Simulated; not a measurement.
# CaZn5, PBE: a self-consistent calculation at fixed positions

Program: an electronic-structure code (development build), plane waves with its own PAW datasets. The cell is a known structure type with other elements put in, then strained and with its atoms displaced. It was generated, and needn't be a real material.

## Input

Lengths are in Å, energies in eV and positions fractional. Keys for the starting density, mixing and convergence are left out.

```yaml
crystal:
  lattice:
    - [5.384445, -0.073236, -0.153567]
    - [-2.755646, 4.860995, 0.012076]
    - [-0.119625, -0.058204, 4.155785]
  atoms:
    - { symbol: Ca, position: [0.97941, 0.025527, 0.975474] }
    - { symbol: Zn, position: [0.34949, 0.689781, 0.034566] }
    - { symbol: Zn, position: [0.619666, 0.287745, 0.977518] }
    - { symbol: Zn, position: [0.501173, 0.996164, 0.54649] }
    - { symbol: Zn, position: [0.561714, 0.558833, 0.592656] }
    - { symbol: Zn, position: [0.987554, 0.464125, 0.5664] }
kpoints:
  mp_grid: { grid: [4, 4, 4], shift: [0.5, 0.0, 0.5] }
magnetization:
  spin_polarized: false
scf:
  occupations: { method: fermi_dirac }
  lower_state_search: "off"
hamiltonian:
  pseudopotentials: { kind: paw }
  xc: pbe
basis:
  ecutwfc: 420
```

## Result

- Free energy: -18412.1998 eV per cell, -3068.7000 eV per atom (its zero depends on the PAW datasets)
- Energy extrapolated to zero smearing: -18412.1488 eV per cell
- Valence electrons: 70
- k-points at the start of the run: 32
- Spin: not polarised

Electrons near each atom are the smooth valence density's integral over a sphere (radii in Å: Ca 1.40, Zn 1.40). The spheres may overlap, only waves up to 11 Å⁻¹ are summed, and the values aren't ionic charges.

| Atom | Electrons |
|---|---|
| Ca 1 | 8.48 |
| Zn 2 | 11.37 |
| Zn 3 | 11.50 |
| Zn 4 | 11.52 |
| Zn 5 | 11.42 |
| Zn 6 | 11.35 |

Long-wave Fourier components of the smooth valence density, as its integral over the cell times exp(-iG·r), in electrons:

| h k l | d, Å | Re | Im |
|---|---|---|---|
| 0 1 0 | 4.822 | -8.00 | 0.01 |
| 1 -1 0 | 4.753 | -13.4 | 3.55 |
| 1 0 0 | 4.641 | -15.4 | 4.41 |
| 0 0 1 | 4.149 | -0.30 | 12.6 |
| 1 0 -1 | 3.196 | 6.21 | -1.37 |
| 0 1 -1 | 3.191 | 4.65 | 1.64 |
| 1 -1 -1 | 3.185 | 3.79 | -0.02 |
| 0 1 1 | 3.102 | 8.67 | -6.47 |
| 1 -1 1 | 3.070 | 7.35 | 0.07 |
| 1 0 1 | 3.000 | -3.03 | -5.88 |
| 1 -2 0 | 2.793 | 12.2 | -3.71 |
| 1 1 0 | 2.725 | 9.65 | -5.70 |
| 2 -1 0 | 2.688 | 12.7 | 7.32 |
| 0 2 0 | 2.411 | 11.7 | -4.52 |

This state isn't known to be the ground state.
